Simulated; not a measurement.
# Na4Be3ErH12, a composed functional +U: a self-consistent calculation at fixed positions

Program: an electronic-structure code (development build), plane waves with its own PAW datasets. The cell is a crystal's, with a point defect. It was generated, and needn't be a real material.

## Input

Lengths are in Å, energies in eV and positions fractional. Keys for the starting density, mixing and convergence are left out.

```yaml
crystal:
  lattice:
    - [6.667115, 0.039043, 0.124621]
    - [0.039043, 6.720042, -0.027607]
    - [0.062311, -0.013803, 3.367561]
  atoms:
    - { symbol: Na, position: [0.255051, 0.24901, 0.492147] }
    - { symbol: Na, position: [0.248322, 0.753507, 0.498654] }
    - { symbol: Na, position: [0.755418, 0.248587, 0.502816] }
    - { symbol: Na, position: [0.750261, 0.746824, 0.505957] }
    - { symbol: Be, position: [0.002934, 0.999805, 0.004972] }
    - { symbol: Be, position: [0.998674, 0.496034, 0.001931] }
    - { symbol: Er, position: [0.49675, 0.005066, 6.9e-05], spin: 3.0 }
    - { symbol: Be, position: [0.502527, 0.506923, 0.008737] }
    - { symbol: H, position: [0.999883, 0.004539, 0.494041] }
    - { symbol: H, position: [0.000322, 0.499927, 0.497503] }
    - { symbol: H, position: [0.492819, 0.002165, 0.50099] }
    - { symbol: H, position: [0.497789, 0.503121, 0.504192] }
    - { symbol: H, position: [0.247341, 0.999544, 0.009988] }
    - { symbol: H, position: [0.256177, 0.500512, 0.005632] }
    - { symbol: H, position: [0.746297, 0.997281, 0.006968] }
    - { symbol: H, position: [0.748539, 0.506796, 0.99705] }
    - { symbol: H, position: [0.997172, 0.247808, 0.004103] }
    - { symbol: H, position: [0.998851, 0.751434, 0.003978] }
    - { symbol: H, position: [0.499896, 0.241468, 0.98658] }
    - { symbol: H, position: [0.501788, 0.748626, 0.012481] }
kpoints:
  mp_grid: { grid: [3, 3, 5], shift: [0.0, 0.0, 0.0] }
magnetization:
  spin_polarized: true
scf:
  occupations: { method: fermi_dirac, width: 0.1063 }
hamiltonian:
  pseudopotentials: { kind: paw }
  xc: { exchange: rpbe, correlation: lda }
  hubbard:
    projectors: all-electron-ortho-atomic
    sites: [{ species: Er, l: f, u_eff: 6.72 }]
total_charge: -1
basis:
  ecutwfc: 420
```

## Result

- Free energy: -18654.8176 eV per cell, -932.7409 eV per atom (its zero depends on the PAW datasets)
- Energy extrapolated to zero smearing: -18654.7705 eV per cell
- Valence electrons: 77
- k-points at the start of the run: 23
- Spin: collinear
- Total spin moment of the cell: about 3.4 μB

Electrons near each atom are the smooth valence density's integral over a sphere (radii in Å: Na 1.40, Be 1.31, Er 1.40, H 0.66). The spheres may overlap, only waves up to 11 Å⁻¹ are summed, and the values aren't ionic charges. The spin moments are the program's own, from other spheres that don't overlap.

| Atom | Electrons | Spin moment, μB |
|---|---|---|
| Na 1 | 8.52 | 0.01 |
| Na 2 | 8.50 | 0.01 |
| Na 3 | 8.50 | 0.01 |
| Na 4 | 8.50 | 0.01 |
| Be 5 | 2.13 | 0.00 |
| Be 6 | 2.08 | 0.01 |
| Er 7 | 21.27 | 2.71 |
| Be 8 | 2.13 | 0.00 |
| H 9 | 0.75 | 0.00 |
| H 10 | 0.75 | 0.00 |
| H 11 | 0.93 | 0.00 |
| H 12 | 0.75 | 0.00 |
| H 13 | 0.85 | 0.01 |
| H 14 | 0.75 | 0.00 |
| H 15 | 0.83 | 0.01 |
| H 16 | 0.76 | 0.00 |
| H 17 | 0.75 | 0.00 |
| H 18 | 0.75 | 0.00 |
| H 19 | 0.86 | 0.01 |
| H 20 | 0.82 | 0.00 |

Eigenvalues of the Hubbard occupation matrices (spin up; spin down):

- Er 7 4f: 1.00 1.00 1.00 1.00 1.00 1.00 1.00; 0.01 0.01 0.03 0.99 1.00 1.00 1.00

Long-wave Fourier components of the smooth valence density, as its integral over the cell times exp(-iG·r), in electrons:

| h k l | d, Å | Re | Im |
|---|---|---|---|
| 0 1 0 | 6.720 | 18.7 | -0.57 |
| 1 0 0 | 6.663 | -18.4 | -0.41 |
| 1 1 0 | 4.760 | -17.1 | -0.19 |
| 1 -1 0 | 4.704 | -16.9 | -1.29 |
| 0 0 1 | 3.366 | -6.91 | -0.27 |
| 0 2 0 | 3.360 | -6.67 | -1.45 |
| 2 0 0 | 3.332 | -6.66 | 1.49 |
| 1 0 1 | 3.050 | -14.9 | -0.32 |
| 0 1 -1 | 3.020 | 14.0 | -0.28 |
| 1 2 0 | 3.014 | -13.5 | 0.73 |
| 2 1 0 | 2.999 | 14.9 | -0.04 |
| 0 1 1 | 2.999 | 13.5 | -0.46 |
| 1 -2 0 | 2.986 | -14.6 | -1.49 |
| 2 -1 0 | 2.971 | 12.7 | 1.07 |

This state isn't known to be the ground state. An open f shell has many self-consistent states, and a run often ends in a higher one.
